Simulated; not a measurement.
# Rb4Cu2Cl8, PBE: a self-consistent calculation at fixed positions

Program: an electronic-structure code (development build), plane waves with its own PAW datasets. The cell is a known structure type with other elements put in, then strained and with its atoms displaced. It was generated, and needn't be a real material.

## Input

Lengths are in Å, energies in eV and positions fractional. Keys for the starting density, mixing and convergence are left out.

```yaml
crystal:
  lattice:
    - [0.011435, 7.229103, -0.056743]
    - [8.383756, -3.60172, -0.200403]
    - [0.204393, 0.056884, -6.743174]
  atoms:
    - { symbol: Rb, position: [0.344625, 0.736196, 0.00759] }
    - { symbol: Rb, position: [0.113955, 0.261484, 0.488992] }
    - { symbol: Rb, position: [0.619047, 0.245427, 0.014394] }
    - { symbol: Rb, position: [0.846093, 0.731123, 0.515996] }
    - { symbol: Cu, position: [0.970813, 0.970632, 0.998714] }
    - { symbol: Cu, position: [0.489944, 0.005445, 0.49493] }
    - { symbol: Cl, position: [0.230776, 0.001608, 0.768091] }
    - { symbol: Cl, position: [0.284071, 0.005813, 0.290074] }
    - { symbol: Cl, position: [0.796475, 0.987399, 0.249646] }
    - { symbol: Cl, position: [0.738611, 0.994048, 0.725328] }
    - { symbol: Cl, position: [0.152154, 0.324246, 0.010252] }
    - { symbol: Cl, position: [0.335827, 0.687121, 0.514251] }
    - { symbol: Cl, position: [0.858332, 0.679871, 0.999607] }
    - { symbol: Cl, position: [0.644946, 0.304745, 0.525628] }
kpoints:
  mp_grid: { grid: [3, 2, 3], shift: [0.0, 0.0, 0.0] }
magnetization:
  spin_polarized: false
scf:
  occupations: { method: fermi_dirac }
  lower_state_search: "off"
hamiltonian:
  pseudopotentials: { kind: paw }
  xc: pbe
basis:
  ecutwfc: 420
```

## Result

- Free energy: -34973.6935 eV per cell, -2498.1210 eV per atom (its zero depends on the PAW datasets)
- Energy extrapolated to zero smearing: -34973.5785 eV per cell
- Valence electrons: 130
- k-points at the start of the run: 10
- Spin: not polarised

Electrons near each atom are the smooth valence density's integral over a sphere (radii in Å: Rb 1.40, Cu 1.40, Cl 1.28). The spheres may overlap, only waves up to 11 Å⁻¹ are summed, and the values aren't ionic charges.

| Atom | Electrons |
|---|---|
| Rb 1 | 7.44 |
| Rb 2 | 7.46 |
| Rb 3 | 7.47 |
| Rb 4 | 7.46 |
| Cu 5 | 18.40 |
| Cu 6 | 18.48 |
| Cl 7 | 6.23 |
| Cl 8 | 6.36 |
| Cl 9 | 6.29 |
| Cl 10 | 6.23 |
| Cl 11 | 6.15 |
| Cl 12 | 6.15 |
| Cl 13 | 6.19 |
| Cl 14 | 6.17 |

Long-wave Fourier components of the smooth valence density, as its integral over the cell times exp(-iG·r), in electrons:

| h k l | d, Å | Re | Im |
|---|---|---|---|
| 0 1 0 | 8.379 | 49.4 | 3.02 |
| 0 0 1 | 6.734 | -1.63 | 0.06 |
| 1 0 0 | 6.643 | 1.25 | 1.41 |
| 1 -1 0 | 6.631 | -0.50 | -1.90 |
| 0 1 1 | 5.403 | -3.29 | 3.17 |
| 0 1 -1 | 5.108 | -0.63 | 4.52 |
| 1 0 1 | 4.821 | 28.6 | 2.33 |
| 1 -1 -1 | 4.744 | 25.9 | 0.13 |
| 1 -1 1 | 4.707 | 27.9 | 0.29 |
| 1 0 -1 | 4.643 | 30.8 | 2.05 |
| 1 1 0 | 4.425 | -1.79 | 7.00 |
| 1 -2 0 | 4.415 | 0.63 | -6.22 |
| 0 2 0 | 4.189 | 14.4 | 3.39 |
| 1 1 1 | 3.796 | 29.1 | 9.85 |

This state isn't known to be the ground state.
